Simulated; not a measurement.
# Ca2F4V, r2SCAN +U: a self-consistent calculation at fixed positions

Program: an electronic-structure code (development build), plane waves with its own PAW datasets. The cell is a known structure type with other elements put in, then strained and with its atoms displaced. It was generated, and needn't be a real material.

## Input

Lengths are in Å, energies in eV and positions fractional. Keys for the starting density, mixing and convergence are left out.

```yaml
crystal:
  lattice:
    - [0.049382, 3.900097, -0.20533]
    - [3.7255, 0.049382, 0.062946]
    - [1.786979, 2.302449, -6.212234]
  atoms:
    - { symbol: Ca, position: [0.315537, 0.359424, 0.29621], spin: 0.0 }
    - { symbol: Ca, position: [0.620001, 0.646814, 0.721557], spin: 0.0 }
    - { symbol: F, position: [0.530437, 0.016647, 0.995862], spin: 0.0 }
    - { symbol: F, position: [0.012431, 0.494582, 0.003168], spin: 0.0 }
    - { symbol: V, position: [0.059067, 0.034574, 0.967982], spin: 2.0 }
    - { symbol: F, position: [0.160742, 0.185351, 0.672254], spin: 0.0 }
    - { symbol: F, position: [0.851858, 0.842557, 0.331554], spin: 0.0 }
kpoints:
  mp_grid: { grid: [5, 5, 3], shift: [0.0, 0.0, 0.0] }
magnetization:
  spin_polarized: true
scf:
  occupations: { method: fermi_dirac }
hamiltonian:
  pseudopotentials: { kind: paw }
  xc: r2scan
  hubbard:
    projectors: all-electron-ortho-atomic
    sites: [{ species: V, l: d, u_eff: 5.39 }]
basis:
  ecutwfc: 500
```

## Result

- Free energy: -9802.4565 eV per cell, -1400.3509 eV per atom (its zero depends on the PAW datasets)
- Energy extrapolated to zero smearing: -9802.4200 eV per cell
- Valence electrons: 61
- k-points at the start of the run: 38
- Spin: collinear
- Total spin moment of the cell: about 1.5 μB

Electrons near each atom are the smooth valence density's integral over a sphere (radii in Å: Ca 1.40, F 0.96, V 1.40). The spheres may overlap, only waves up to 11 Å⁻¹ are summed, and the values aren't ionic charges. The spin moments are the program's own, from other spheres that don't overlap.

| Atom | Electrons | Spin moment, μB |
|---|---|---|
| Ca 1 | 8.51 | -0.18 |
| Ca 2 | 8.62 | -0.23 |
| F 3 | 6.86 | 0.02 |
| F 4 | 6.92 | 0.04 |
| V 5 | 13.50 | 1.95 |
| F 6 | 6.82 | -0.03 |
| F 7 | 6.74 | -0.05 |

Eigenvalues of the Hubbard occupation matrices (spin up; spin down):

- V 5 3d: 0.11 0.13 0.98 0.99 0.99; 0.05 0.06 0.06 0.10 0.12

Long-wave Fourier components of the smooth valence density, as its integral over the cell times exp(-iG·r), in electrons:

| h k l | d, Å | Re | Im |
|---|---|---|---|
| 0 0 1 | 6.112 | 13.8 | 2.65 |
| 1 0 1 | 3.819 | 6.24 | -2.88 |
| 0 1 0 | 3.597 | 6.80 | -3.15 |
| 1 0 0 | 3.592 | 8.23 | -4.48 |
| 0 1 1 | 3.527 | 7.83 | -0.76 |
| 0 0 2 | 3.056 | 2.77 | 4.66 |
| 1 0 2 | 2.973 | 7.45 | 1.96 |
| 0 1 -1 | 2.798 | 6.31 | -3.08 |
| 1 1 1 | 2.726 | 17.5 | -1.36 |
| 0 1 2 | 2.701 | 6.61 | 1.12 |
| 1 0 -1 | 2.672 | 5.55 | -0.69 |
| 1 -1 0 | 2.650 | 17.3 | 2.54 |
| 1 1 2 | 2.536 | -8.93 | 0.81 |
| 1 -1 1 | 2.523 | -9.65 | 0.79 |

This state isn't known to be the ground state.
